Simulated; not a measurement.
# O8Ta2Si2, r2SCAN: a self-consistent calculation at fixed positions

Program: an electronic-structure code (development build), plane waves with its own PAW datasets. The cell is a known structure type with other elements put in, then strained and with its atoms displaced. It was generated, and needn't be a real material.

## Input

Lengths are in Å, energies in eV and positions fractional. Keys for the starting density, mixing and convergence are left out.

```yaml
crystal:
  lattice:
    - [-3.349353, 3.383887, 2.966386]
    - [3.381393, -3.378607, 2.996691]
    - [3.336528, 3.365782, -2.960406]
  atoms:
    - { symbol: O, position: [0.486317, 0.308002, 0.169603] }
    - { symbol: O, position: [0.076817, 0.405151, 0.331803] }
    - { symbol: O, position: [0.164271, 0.32792, 0.828717] }
    - { symbol: O, position: [0.069714, 0.750269, 0.683444] }
    - { symbol: O, position: [0.257464, 0.935938, 0.32171] }
    - { symbol: O, position: [0.677793, 0.517662, 0.827147] }
    - { symbol: O, position: [0.627605, 0.938674, 0.673802] }
    - { symbol: O, position: [0.666801, 0.846697, 0.175499] }
    - { symbol: Ta, position: [0.01256, 0.01359, 0.018048] }
    - { symbol: Ta, position: [0.738767, 0.242254, 0.492991] }
    - { symbol: Si, position: [0.509118, 0.495855, 0.00323] }
    - { symbol: Si, position: [0.247423, 0.748813, 0.491144] }
kpoints:
  mp_grid: { grid: [4, 4, 4], shift: [0.0, 0.0, 0.0] }
magnetization:
  spin_polarized: false
scf:
  occupations: { method: fermi_dirac }
  lower_state_search: "off"
hamiltonian:
  pseudopotentials: { kind: paw }
  xc: r2scan
basis:
  ecutwfc: 500
```

## Result

- Free energy: -25726.1058 eV per cell, -2143.8421 eV per atom (its zero depends on the PAW datasets)
- Energy extrapolated to zero smearing: -25726.0183 eV per cell
- Valence electrons: 82
- k-points at the start of the run: 36
- Spin: not polarised

Electrons near each atom are the smooth valence density's integral over a sphere (radii in Å: O 0.95, Ta 1.40, Si 1.40). The spheres may overlap, only waves up to 11 Å⁻¹ are summed, and the values aren't ionic charges.

| Atom | Electrons |
|---|---|
| O 1 | 5.94 |
| O 2 | 5.94 |
| O 3 | 5.91 |
| O 4 | 5.84 |
| O 5 | 5.93 |
| O 6 | 5.94 |
| O 7 | 5.83 |
| O 8 | 5.90 |
| Ta 9 | 10.97 |
| Ta 10 | 10.94 |
| Si 11 | 8.46 |
| Si 12 | 7.35 |

Long-wave Fourier components of the smooth valence density, as its integral over the cell times exp(-iG·r), in electrons:

| h k l | d, Å | Re | Im |
|---|---|---|---|
| 1 -1 0 | 4.771 | 1.18 | -0.20 |
| 0 0 1 | 4.752 | 0.44 | -1.37 |
| 0 1 0 | 4.484 | 6.15 | -6.11 |
| 1 0 0 | 4.473 | 4.38 | 4.53 |
| 0 1 -1 | 4.465 | 5.58 | 6.42 |
| 1 0 -1 | 4.436 | 5.97 | -6.66 |
| 1 -1 1 | 3.375 | 24.6 | 0.36 |
| 1 -1 -1 | 3.359 | 24.7 | -1.19 |
| 1 1 -1 | 2.981 | 1.29 | -1.97 |
| 1 -2 1 | 2.698 | -3.22 | -3.54 |
| 1 -2 0 | 2.698 | -2.42 | 1.87 |
| 1 0 1 | 2.695 | -3.07 | 1.25 |
| 0 1 1 | 2.693 | -3.26 | -3.35 |
| 2 -1 0 | 2.691 | -3.12 | 1.23 |

This state isn't known to be the ground state.
